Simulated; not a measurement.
# Mn2Sb2S4Br2, PBE: a self-consistent calculation at fixed positions

Program: an electronic-structure code (development build), plane waves with its own PAW datasets. The cell matches entry 1528449 of the Crystallography Open Database, at 1.009 times its volume per atom.

## Input

Lengths are in Å, energies in eV and positions fractional. Keys for the starting density, mixing and convergence are left out.

```yaml
crystal:
  lattice:
    - [0.0, 3.862046, 0.0]
    - [6.352835, -1.931023, 0.0]
    - [0.167764, 0.0, -9.611279]
  atoms:
    - { symbol: Mn, position: [0.0, 0.0, 0.5] }
    - { symbol: Sb, position: [0.291, 0.582, 0.8094] }
    - { symbol: Sb, position: [0.709, 0.418, 0.1906] }
    - { symbol: S, position: [0.924, 0.848, 0.757] }
    - { symbol: S, position: [0.076, 0.152, 0.243] }
    - { symbol: Br, position: [0.366, 0.732, 0.4299] }
    - { symbol: Br, position: [0.634, 0.268, 0.5701] }
    - { symbol: S, position: [0.36, 0.72, 0.04884] }
    - { symbol: S, position: [0.64, 0.28, 0.95116] }
    - { symbol: Mn, position: [0.0, 0.0, 0.0] }
kpoints:
  mp_grid: { grid: [5, 3, 2], shift: [0.0, 0.5, 0.5] }
magnetization:
  spin_polarized: false
scf:
  occupations: { method: fermi_dirac }
  lower_state_search: "off"
hamiltonian:
  pseudopotentials: { kind: paw }
  xc: pbe
basis:
  ecutwfc: 420
```

## Result

- Free energy: -29941.7222 eV per cell, -2994.1722 eV per atom (its zero depends on the PAW datasets)
- Energy extrapolated to zero smearing: -29941.4736 eV per cell
- Valence electrons: 98
- k-points at the start of the run: 15
- Spin: not polarised

Electrons near each atom are the smooth valence density's integral over a sphere (radii in Å: Mn 1.40, Sb 1.40, S 1.32, Br 1.40). The spheres may overlap, only waves up to 11 Å⁻¹ are summed, and the values aren't ionic charges.

| Atom | Electrons |
|---|---|
| Mn 1 | 14.02 |
| Sb 2 | 12.94 |
| Sb 3 | 12.94 |
| S 4 | 5.27 |
| S 5 | 5.27 |
| Br 6 | 6.03 |
| Br 7 | 6.03 |
| S 8 | 5.27 |
| S 9 | 5.27 |
| Mn 10 | 14.07 |

Long-wave Fourier components of the smooth valence density, as its integral over the cell times exp(-iG·r), in electrons:

| h k l | d, Å | Re | Im |
|---|---|---|---|
| 0 0 1 | 9.611 | 9.60 | 0.00 |
| 0 1 0 | 6.352 | 7.38 | 0.00 |
| 0 1 1 | 5.342 | -19.4 | 0.00 |
| 0 1 -1 | 5.257 | 3.38 | 0.00 |
| 0 0 2 | 4.806 | 13.1 | 0.00 |
| 0 1 2 | 3.865 | 21.3 | 0.00 |
| 0 1 -2 | 3.801 | 40.4 | 0.00 |
| 1 0 0 | 3.695 | 14.5 | 0.00 |
| 1 -1 0 | 3.695 | 14.5 | 0.00 |
| 1 0 1 | 3.455 | 9.77 | 0.00 |
| 1 -1 -1 | 3.455 | 9.77 | 0.00 |
| 1 0 -1 | 3.443 | -12.0 | 0.00 |
| 1 -1 1 | 3.443 | -12.0 | 0.00 |
| 0 0 3 | 3.204 | -15.4 | 0.00 |

This state isn't known to be the ground state.
